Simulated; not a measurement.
# LaCu2, PBE: a self-consistent calculation at fixed positions

Program: an electronic-structure code (development build), plane waves with its own PAW datasets. The cell is a slab in vacuum. It was generated, and needn't be a real material.

## Input

Lengths are in Å, energies in eV and positions fractional. Keys for the starting density, mixing and convergence are left out.

```yaml
crystal:
  lattice:
    - [4.525733, 0.0, 0.0]
    - [0.044717, 3.817069, 0.0]
    - [0.0, 0.0, 13.618256]
  atoms:
    - { symbol: La, position: [0.418235, 0.995486, 0.242428] }
    - { symbol: Cu, position: [0.421404, 0.511498, 0.04187] }
    - { symbol: Cu, position: [0.885509, 0.498124, 0.13087] }
kpoints:
  mp_grid: { grid: [4, 5, 1], shift: [0.5, 0.5, 0.0] }
magnetization:
  spin_polarized: false
scf:
  occupations: { method: fermi_dirac }
  lower_state_search: "off"
hamiltonian:
  pseudopotentials: { kind: paw }
  xc: pbe
basis:
  ecutwfc: 420
```

## Result

- Free energy: -19497.9375 eV per cell, -6499.3125 eV per atom (its zero depends on the PAW datasets)
- Energy extrapolated to zero smearing: -19497.8788 eV per cell
- Valence electrons: 49
- k-points at the start of the run: 10
- Spin: not polarised

Electrons near each atom are the smooth valence density's integral over a sphere (radii in Å: La 1.40, Cu 1.40). The spheres may overlap, only waves up to 11 Å⁻¹ are summed, and the values aren't ionic charges.

| Atom | Electrons |
|---|---|
| La 1 | 8.09 |
| Cu 2 | 18.14 |
| Cu 3 | 18.23 |

Long-wave Fourier components of the smooth valence density, as its integral over the cell times exp(-iG·r), in electrons:

| h k l | d, Å | Re | Im |
|---|---|---|---|
| 0 0 1 | 13.618 | 31.4 | -28.9 |
| 0 0 2 | 6.809 | 5.46 | -27.9 |
| 0 0 3 | 4.539 | -2.42 | -15.7 |
| 1 0 0 | 4.525 | -7.76 | -0.04 |
| 1 0 1 | 4.295 | -2.99 | -0.18 |
| 1 0 -1 | 4.295 | -8.77 | -0.41 |
| 0 1 0 | 3.817 | -26.5 | 1.11 |
| 1 0 2 | 3.769 | -1.89 | -8.87 |
| 1 0 -2 | 3.769 | -14.6 | -0.32 |
| 0 1 1 | 3.675 | -25.2 | 11.6 |
| 0 1 -1 | 3.675 | -25.8 | -9.61 |
| 0 0 4 | 3.405 | -2.72 | -10.2 |
| 0 1 2 | 3.330 | -16.0 | 23.2 |
| 0 1 -2 | 3.330 | -16.8 | -21.5 |

This state isn't known to be the ground state.
